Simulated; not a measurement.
# Nb4O5FK, RPBE: a self-consistent calculation at fixed positions

Program: an electronic-structure code (development build), plane waves with its own PAW datasets. The cell is strained, with displaced atoms. It was generated, and needn't be a real material.

## Input

Lengths are in Å, energies in eV and positions fractional. Keys for the starting density, mixing and convergence are left out.

```yaml
crystal:
  lattice:
    - [4.207686, -0.111894, 0.146557]
    - [-0.111894, 4.115414, 0.022226]
    - [0.295477, 0.044811, 8.305708]
  atoms:
    - { symbol: Nb, position: [0.502734, 0.998532, 0.999328] }
    - { symbol: Nb, position: [0.999618, 0.499738, 0.001027] }
    - { symbol: O, position: [0.005894, 0.006904, 0.000171] }
    - { symbol: Nb, position: [0.498147, 0.496093, 0.241494] }
    - { symbol: Nb, position: [0.509124, 0.496705, 0.759219] }
    - { symbol: F, position: [0.50309, 0.49498, 0.494115] }
    - { symbol: O, position: [0.002905, 0.501725, 0.254576] }
    - { symbol: O, position: [0.502626, 0.997423, 0.253269] }
    - { symbol: O, position: [6.6e-05, 0.503157, 0.752209] }
    - { symbol: O, position: [0.503111, 0.99308, 0.747712] }
    - { symbol: K, position: [0.000473, 0.004071, 0.497964] }
kpoints:
  mp_grid: { grid: [4, 5, 2], shift: [0.0, 0.0, 0.5] }
magnetization:
  spin_polarized: false
scf:
  occupations: { method: cold, width: 0.2471 }
  lower_state_search: "off"
hamiltonian:
  pseudopotentials: { kind: paw }
  xc: rpbe
basis:
  ecutwfc: 420
```

## Result

- Free energy: -23444.5070 eV per cell, -2131.3188 eV per atom (its zero depends on the PAW datasets)
- Energy extrapolated to zero smearing: -23444.5050 eV per cell
- Valence electrons: 98
- k-points at the start of the run: 20
- Spin: not polarised

Electrons near each atom are the smooth valence density's integral over a sphere (radii in Å: Nb 1.40, O 0.95, F 0.96, K 1.40). The spheres may overlap, only waves up to 11 Å⁻¹ are summed, and the values aren't ionic charges.

| Atom | Electrons |
|---|---|
| Nb 1 | 11.81 |
| Nb 2 | 11.88 |
| O 3 | 5.84 |
| Nb 4 | 11.68 |
| Nb 5 | 11.65 |
| F 6 | 6.76 |
| O 7 | 5.74 |
| O 8 | 5.77 |
| O 9 | 5.75 |
| O 10 | 5.77 |
| K 11 | 7.86 |

Long-wave Fourier components of the smooth valence density, as the integral over the cell of the density times exp(-iG·r), in electrons:

| h k l | d, Å | Re | Im |
|---|---|---|---|
| 0 0 1 | 8.290 | 15.5 | -0.40 |
| 1 0 0 | 4.195 | -12.8 | 0.60 |
| 0 0 2 | 4.145 | -2.60 | 1.17 |
| 0 1 0 | 4.111 | -12.6 | -0.45 |
| 1 0 1 | 3.855 | 3.07 | -0.03 |
| 0 1 1 | 3.703 | 3.32 | 0.38 |
| 0 1 -1 | 3.663 | 3.77 | -0.07 |
| 1 0 -1 | 3.641 | 4.36 | -0.14 |
| 1 0 2 | 3.059 | 17.4 | -0.49 |
| 1 -1 0 | 3.019 | -2.87 | -0.21 |
| 0 1 2 | 2.939 | 16.7 | -1.08 |
| 0 1 -2 | 2.899 | 16.4 | -0.02 |
| 1 -1 1 | 2.875 | -17.2 | 0.04 |
| 1 1 0 | 2.859 | -2.71 | -0.29 |

This state isn't known to be the ground state.
